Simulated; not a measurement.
# BeK4As2, PBE: a self-consistent calculation at fixed positions

Program: an electronic-structure code (development build), plane waves with its own PAW datasets. The cell is strained, with displaced atoms. It was generated, and needn't be a real material.

## Input

Lengths are in Å, energies in eV and positions fractional. Keys for the starting density, mixing and convergence are left out.

```yaml
crystal:
  lattice:
    - [2.77993, 4.870765, 0.041863]
    - [-2.915702, 4.949152, -0.008655]
    - [0.121736, -3.244277, 8.7417]
  atoms:
    - { symbol: Be, position: [0.003893, 0.98694, 0.996708] }
    - { symbol: K, position: [0.370658, 0.382083, 0.122869] }
    - { symbol: K, position: [0.636643, 0.622522, 0.873894] }
    - { symbol: As, position: [0.072437, 0.088572, 0.241188] }
    - { symbol: As, position: [0.908256, 0.925794, 0.756547] }
    - { symbol: K, position: [0.21686, 0.193993, 0.624732] }
    - { symbol: K, position: [0.776783, 0.788141, 0.369491] }
kpoints:
  mp_grid: { grid: [4, 4, 2], shift: [0.0, 0.5, 0.0] }
magnetization:
  spin_polarized: false
scf:
  occupations: { method: fermi_dirac }
  lower_state_search: "off"
hamiltonian:
  pseudopotentials: { kind: paw }
  xc: pbe
basis:
  ecutwfc: 420
```

## Result

- Free energy: -15959.0577 eV per cell, -2279.8654 eV per atom (its zero depends on the PAW datasets)
- Energy extrapolated to zero smearing: -15959.0571 eV per cell
- Valence electrons: 68
- k-points at the start of the run: 16
- Spin: not polarised

Electrons near each atom are the smooth valence density's integral over a sphere (radii in Å: Be 1.31, K 1.40, As 1.40). The spheres may overlap, only waves up to 11 Å⁻¹ are summed, and the values aren't ionic charges.

| Atom | Electrons |
|---|---|
| Be 1 | 1.94 |
| K 2 | 7.83 |
| K 3 | 7.83 |
| As 4 | 14.05 |
| As 5 | 14.06 |
| K 6 | 7.83 |
| K 7 | 7.83 |

Long-wave Fourier components of the smooth valence density, as its integral over the cell times exp(-iG·r), in electrons:

| h k l | d, Å | Re | Im |
|---|---|---|---|
| 0 0 1 | 8.752 | 3.38 | -0.05 |
| 0 1 0 | 4.887 | 17.8 | -0.55 |
| 1 1 -1 | 4.819 | 18.0 | 0.93 |
| 1 0 0 | 4.801 | 17.0 | 1.59 |
| 0 1 -1 | 4.679 | 2.25 | -1.08 |
| 1 1 0 | 4.608 | 2.17 | -0.61 |
| 1 0 -1 | 4.536 | 4.08 | 0.63 |
| 0 0 2 | 4.376 | -24.2 | -0.32 |
| 0 1 1 | 3.947 | -16.0 | 0.97 |
| 1 0 1 | 3.945 | -15.0 | -0.28 |
| 1 1 -2 | 3.918 | -15.5 | 0.94 |
| 0 1 -2 | 3.637 | 1.27 | 1.06 |
| 1 1 1 | 3.599 | 1.12 | 0.46 |
| 1 0 -2 | 3.537 | 2.23 | -1.43 |

This state isn't known to be the ground state.
